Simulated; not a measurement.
# Bi2Ca6H4, r2SCAN: a self-consistent calculation at fixed positions

Program: an electronic-structure code (development build), plane waves with its own PAW datasets. The cell is a slab in vacuum. It was generated, and needn't be a real material.

## Input

Lengths are in Å, energies in eV and positions fractional. Keys for the starting density, mixing and convergence are left out.

```yaml
crystal:
  lattice:
    - [5.220282, 0.0, 0.0]
    - [-0.111348, -7.117413, 0.0]
    - [0.0, 0.0, 18.558321]
  atoms:
    - { symbol: Bi, position: [0.758659, 0.332273, 0.017343] }
    - { symbol: Bi, position: [0.247571, 0.531345, 0.254401] }
    - { symbol: Ca, position: [0.726388, 0.750627, 0.186637] }
    - { symbol: Ca, position: [0.267708, 0.035259, 0.105841] }
    - { symbol: Ca, position: [0.791649, 0.542466, 0.36176] }
    - { symbol: Ca, position: [0.264056, 0.017548, 0.287704] }
    - { symbol: Ca, position: [0.243672, 0.536914, 0.060692] }
    - { symbol: Ca, position: [0.745869, 0.289864, 0.212515] }
    - { symbol: H, position: [0.02391, 0.021386, 0.198257] }
    - { symbol: H, position: [0.510666, 0.803356, 0.078111] }
    - { symbol: H, position: [0.00917, 0.796206, 0.072867] }
    - { symbol: H, position: [0.518769, 0.027456, 0.193588] }
kpoints:
  mp_grid: { grid: [4, 3, 1], shift: [0.0, 0.0, 0.0] }
magnetization:
  spin_polarized: false
scf:
  occupations: { method: fermi_dirac }
  lower_state_search: "off"
hamiltonian:
  pseudopotentials: { kind: paw }
  xc: r2scan
basis:
  ecutwfc: 500
```

## Result

- Free energy: -35820.1424 eV per cell, -2985.0119 eV per atom (its zero depends on the PAW datasets)
- Energy extrapolated to zero smearing: -35820.0609 eV per cell
- Valence electrons: 94
- k-points at the start of the run: 7
- Spin: not polarised

Electrons near each atom are the smooth valence density's integral over a sphere (radii in Å: Bi 1.40, Ca 1.40, H 0.66). The spheres may overlap, only waves up to 11 Å⁻¹ are summed, and the values aren't ionic charges.

| Atom | Electrons |
|---|---|
| Bi 1 | 12.89 |
| Bi 2 | 13.03 |
| Ca 3 | 8.42 |
| Ca 4 | 8.47 |
| Ca 5 | 8.33 |
| Ca 6 | 8.38 |
| Ca 7 | 8.41 |
| Ca 8 | 8.45 |
| H 9 | 0.70 |
| H 10 | 0.66 |
| H 11 | 0.64 |
| H 12 | 0.71 |

Long-wave Fourier components of the smooth valence density, as its integral over the cell times exp(-iG·r), in electrons:

| h k l | d, Å | Re | Im |
|---|---|---|---|
| 0 0 1 | 18.558 | 31.1 | -64.2 |
| 0 0 2 | 9.279 | -16.1 | -17.9 |
| 0 1 0 | 7.117 | -18.6 | -5.76 |
| 0 1 1 | 6.646 | -1.27 | 0.11 |
| 0 1 -1 | 6.646 | -5.49 | -18.5 |
| 0 0 3 | 6.186 | 11.4 | 3.92 |
| 0 1 2 | 5.647 | -3.56 | -15.2 |
| 0 1 -2 | 5.647 | -1.76 | -2.77 |
| 1 0 0 | 5.220 | 0.26 | 0.05 |
| 1 0 1 | 5.025 | -6.56 | 1.36 |
| 1 0 -1 | 5.025 | 3.87 | 0.25 |
| 0 1 3 | 4.669 | -13.0 | -9.57 |
| 0 1 -3 | 4.669 | -15.0 | -7.12 |
| 0 0 4 | 4.640 | 16.3 | -12.4 |

This state isn't known to be the ground state.
